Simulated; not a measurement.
# P2Fe2Te6, PBE: a self-consistent calculation at fixed positions

Program: an electronic-structure code (development build), plane waves with its own PAW datasets. The cell is a known structure type with other elements put in, at an estimated volume. It was generated, and needn't be a real material.

## Input

Lengths are in Å, energies in eV and positions fractional. Keys for the starting density, mixing and convergence are left out.

```yaml
crystal:
  lattice:
    - [6.62843, 0.0, 0.0]
    - [-3.314215, 5.74039, 0.0]
    - [-3.314215, 1.913463, 6.982863]
  atoms:
    - { symbol: P, position: [0.5569, 0.4431, 0.6707] }
    - { symbol: Fe, position: [0.8313, 0.1687, 0.4939] }
    - { symbol: Fe, position: [0.1658, 0.8342, 0.4974] }
    - { symbol: Te, position: [0.5697, 0.0582, 0.7438] }
    - { symbol: Te, position: [0.9418, 0.7677, 0.7438] }
    - { symbol: Te, position: [0.2323, 0.4303, 0.7438] }
    - { symbol: P, position: [0.4437, 0.5563, 0.3311] }
    - { symbol: Te, position: [0.4115, 0.917, 0.24] }
    - { symbol: Te, position: [0.083, 0.2545, 0.24] }
    - { symbol: Te, position: [0.7455, 0.5885, 0.24] }
kpoints:
  mp_grid: { grid: [3, 3, 3], shift: [0.0, 0.0, 0.5] }
magnetization:
  spin_polarized: false
scf:
  occupations: { method: fermi_dirac, width: 0.1167 }
  lower_state_search: "off"
hamiltonian:
  pseudopotentials: { kind: paw }
  xc: pbe
total_charge: -1
basis:
  ecutwfc: 420
```

## Result

- Free energy: -52339.4639 eV per cell, -5233.9464 eV per atom (its zero depends on the PAW datasets)
- Energy extrapolated to zero smearing: -52339.2435 eV per cell
- Valence electrons: 139
- k-points at the start of the run: 6
- Spin: not polarised

Electrons near each atom are the smooth valence density's integral over a sphere (radii in Å: P 1.39, Fe 1.40, Te 1.40). The spheres may overlap, only waves up to 11 Å⁻¹ are summed, and the values aren't ionic charges.

| Atom | Electrons |
|---|---|
| P 1 | 4.88 |
| Fe 2 | 15.37 |
| Fe 3 | 15.49 |
| Te 4 | 14.18 |
| Te 5 | 14.18 |
| Te 6 | 14.18 |
| P 7 | 5.22 |
| Te 8 | 14.25 |
| Te 9 | 14.25 |
| Te 10 | 14.25 |

Long-wave Fourier components of the smooth valence density, as its integral over the cell times exp(-iG·r), in electrons:

| h k l | d, Å | Re | Im |
|---|---|---|---|
| 0 0 1 | 6.983 | -32.8 | -0.75 |
| 0 1 0 | 5.536 | 9.20 | 3.04 |
| 1 0 0 | 5.536 | 9.20 | -3.04 |
| 1 -1 -1 | 5.536 | 9.20 | 3.04 |
| 0 1 1 | 5.034 | -11.6 | 1.57 |
| 1 0 -1 | 5.034 | -11.6 | -1.57 |
| 1 -1 0 | 5.034 | -11.6 | 1.57 |
| 0 1 -1 | 3.869 | -9.83 | -1.32 |
| 1 0 1 | 3.869 | -9.83 | 1.32 |
| 1 -1 -2 | 3.869 | -9.83 | -1.32 |
| 0 0 2 | 3.491 | -40.5 | -5.08 |
| 1 -1 1 | 3.384 | 12.4 | -1.98 |
| 0 1 2 | 3.384 | 12.4 | -1.98 |
| 1 0 -2 | 3.384 | 12.4 | 1.98 |

This state isn't known to be the ground state.
